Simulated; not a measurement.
# Sr2Ag3S2O2, HSE06: a self-consistent calculation at fixed positions

Program: an electronic-structure code (development build), plane waves with its own PAW datasets. The cell is a known structure type with other elements put in, at an estimated volume. It was generated, and needn't be a real material.

## Input

Lengths are in Å, energies in eV and positions fractional. Keys for the starting density, mixing and convergence are left out.

```yaml
crystal:
  lattice:
    - [0.0, 4.080892, 0.0]
    - [4.080892, 0.0, 0.0]
    - [2.040446, 2.040446, -9.482608]
  atoms:
    - { symbol: Sr, position: [0.5921, 0.5921, 0.8158] }
    - { symbol: Sr, position: [0.4079, 0.4079, 0.1842] }
    - { symbol: Ag, position: [0.0, 0.0, 0.0] }
    - { symbol: S, position: [0.171, 0.171, 0.658] }
    - { symbol: S, position: [0.829, 0.829, 0.342] }
    - { symbol: Ag, position: [0.25, 0.75, 0.5] }
    - { symbol: Ag, position: [0.75, 0.25, 0.5] }
    - { symbol: O, position: [0.0, 0.5, 0.0] }
    - { symbol: O, position: [0.5, 0.0, 0.0] }
kpoints:
  mp_grid: { grid: [3, 3, 1], shift: [0, 0, 0] }
magnetization:
  spin_polarized: false
scf:
  occupations: { method: methfessel_paxton, width: 0.1083 }
hamiltonian:
  pseudopotentials: { kind: paw }
  xc: hse06
total_charge: -2
basis:
  ecutwfc: 420
```

## Result

The hybrid ran on the mesh above. Its free energy and density were then corrected to a 5×5×2 mesh, by adding the change that a PBE run showed between the two meshes.

- Free energy: -32792.7796 eV per cell, -3643.6422 eV per atom (its zero depends on the PAW datasets)
- Valence electrons: 103
- k-points at the start of the run: 4
- Spin: not polarised

Electrons near each atom are the smooth valence density's integral over a sphere (radii in Å: Sr 1.40, Ag 1.40, S 1.32, O 0.95). The spheres may overlap, only waves up to 11 Å⁻¹ are summed, and the values aren't ionic charges.

| Atom | Electrons |
|---|---|
| Sr 1 | 8.11 |
| Sr 2 | 8.11 |
| Ag 3 | 18.81 |
| S 4 | 5.57 |
| S 5 | 5.57 |
| Ag 6 | 18.39 |
| Ag 7 | 18.39 |
| O 8 | 5.76 |
| O 9 | 5.76 |

Long-wave Fourier components of the smooth valence density, as its integral over the cell times exp(-iG·r), in electrons:

| h k l | d, Å | Re | Im |
|---|---|---|---|
| 0 0 1 | 9.483 | -5.14 | 0.00 |
| 0 0 2 | 4.741 | 46.0 | 0.00 |
| 0 1 0 | 3.990 | 8.40 | 0.00 |
| 0 1 1 | 3.990 | 8.41 | 0.00 |
| 1 0 0 | 3.990 | 8.40 | 0.00 |
| 1 0 1 | 3.990 | 8.41 | 0.00 |
| 0 1 2 | 3.429 | 9.07 | 0.00 |
| 0 1 -1 | 3.429 | 9.07 | 0.00 |
| 1 0 2 | 3.429 | 9.07 | 0.00 |
| 1 0 -1 | 3.429 | 9.07 | 0.00 |
| 0 0 3 | 3.161 | -7.12 | 0.00 |
| 1 1 1 | 2.886 | -7.38 | 0.00 |
| 1 -1 0 | 2.886 | -7.38 | 0.00 |
| 0 1 3 | 2.778 | 22.8 | 0.00 |

This state isn't known to be the ground state.
